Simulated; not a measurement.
# V4O10Na2, PBE: a self-consistent calculation at fixed positions

Program: an electronic-structure code (development build), plane waves with its own PAW datasets. The cell is strained, with displaced atoms. It was generated, and needn't be a real material.

## Input

Lengths are in Å, energies in eV and positions fractional. Keys for the starting density, mixing and convergence are left out.

```yaml
crystal:
  lattice:
    - [11.17497478, -0.01373625, 0.02724005]
    - [-0.00438404, 3.56388276, 0.00448603]
    - [0.01155974, 0.0059648, 4.74034402]
  atoms:
    - { symbol: V, position: [0.10242097, 0.7331696, 0.62010915] }
    - { symbol: V, position: [0.39622458, 0.74871938, 0.62205732] }
    - { symbol: V, position: [0.59838102, 0.26287715, 0.39871202] }
    - { symbol: V, position: [0.89675064, 0.24950651, 0.39546107] }
    - { symbol: O, position: [0.24981877, 0.76695549, 0.47480712] }
    - { symbol: O, position: [0.75089144, 0.27027528, 0.51475627] }
    - { symbol: O, position: [0.1204945, 0.75235507, 0.97840799] }
    - { symbol: O, position: [0.38296731, 0.7377191, 0.93167661] }
    - { symbol: O, position: [0.61579696, 0.28633103, 0.04886142] }
    - { symbol: O, position: [0.88804948, 0.25262735, 0.0539539] }
    - { symbol: O, position: [0.07244068, 0.25518216, 0.49417666] }
    - { symbol: O, position: [0.41928944, 0.25462364, 0.47288333] }
    - { symbol: O, position: [0.56861945, 0.73026271, 0.4951159] }
    - { symbol: O, position: [0.92962099, 0.76236453, 0.52365916] }
    - { symbol: Na, position: [0.24825206, 0.23452131, 0.13622869] }
    - { symbol: Na, position: [0.75426154, 0.73709199, 0.85887262] }
kpoints:
  mp_grid: { grid: [2, 5, 4], shift: [0.0, 0.5, 0.5] }
magnetization:
  spin_polarized: false
scf:
  occupations: { method: fermi_dirac }
  lower_state_search: "off"
hamiltonian:
  pseudopotentials: { kind: paw }
  xc: pbe
basis:
  ecutwfc: 420
```

## Result

- Free energy: -20308.2383 eV per cell, -1269.2649 eV per atom (its zero depends on the PAW datasets)
- Energy extrapolated to zero smearing: -20308.1612 eV per cell
- Valence electrons: 130
- k-points at the start of the run: 20
- Spin: not polarised

Electrons near each atom are the smooth valence density's integral over a sphere (radii in Å: V 1.40, O 0.95, Na 1.40). The spheres may overlap, only waves up to 11 Å⁻¹ are summed, and the values aren't ionic charges.

| Atom | Electrons |
|---|---|
| V 1 | 13.87 |
| V 2 | 14.88 |
| V 3 | 14.17 |
| V 4 | 14.33 |
| O 5 | 5.80 |
| O 6 | 5.83 |
| O 7 | 5.63 |
| O 8 | 5.96 |
| O 9 | 5.66 |
| O 10 | 5.71 |
| O 11 | 5.76 |
| O 12 | 5.75 |
| O 13 | 5.81 |
| O 14 | 5.77 |
| Na 15 | 8.38 |
| Na 16 | 8.35 |

Long-wave Fourier components of the smooth valence density, as the integral over the cell of the density times exp(-iG·r), in electrons:

| h k l | d, Å | Re | Im |
|---|---|---|---|
| 1 0 0 | 11.175 | 0.35 | -1.03 |
| 2 0 0 | 5.587 | 1.41 | 0.85 |
| 0 0 1 | 4.740 | -33.3 | 0.61 |
| 1 0 1 | 4.372 | 6.57 | -0.45 |
| 1 0 -1 | 4.356 | -5.51 | -1.00 |
| 3 0 0 | 3.725 | -0.86 | 0.59 |
| 2 0 1 | 3.623 | -18.8 | -0.85 |
| 2 0 -1 | 3.606 | -15.5 | -0.69 |
| 0 1 0 | 3.564 | -3.79 | 0.06 |
| 1 -1 0 | 3.398 | -19.2 | -2.59 |
| 1 1 0 | 3.393 | 22.9 | -2.82 |
| 2 -1 0 | 3.008 | -0.89 | 3.00 |
| 2 1 0 | 3.001 | -1.01 | 2.24 |
| 3 0 1 | 2.936 | 33.1 | 0.82 |

This state isn't known to be the ground state.
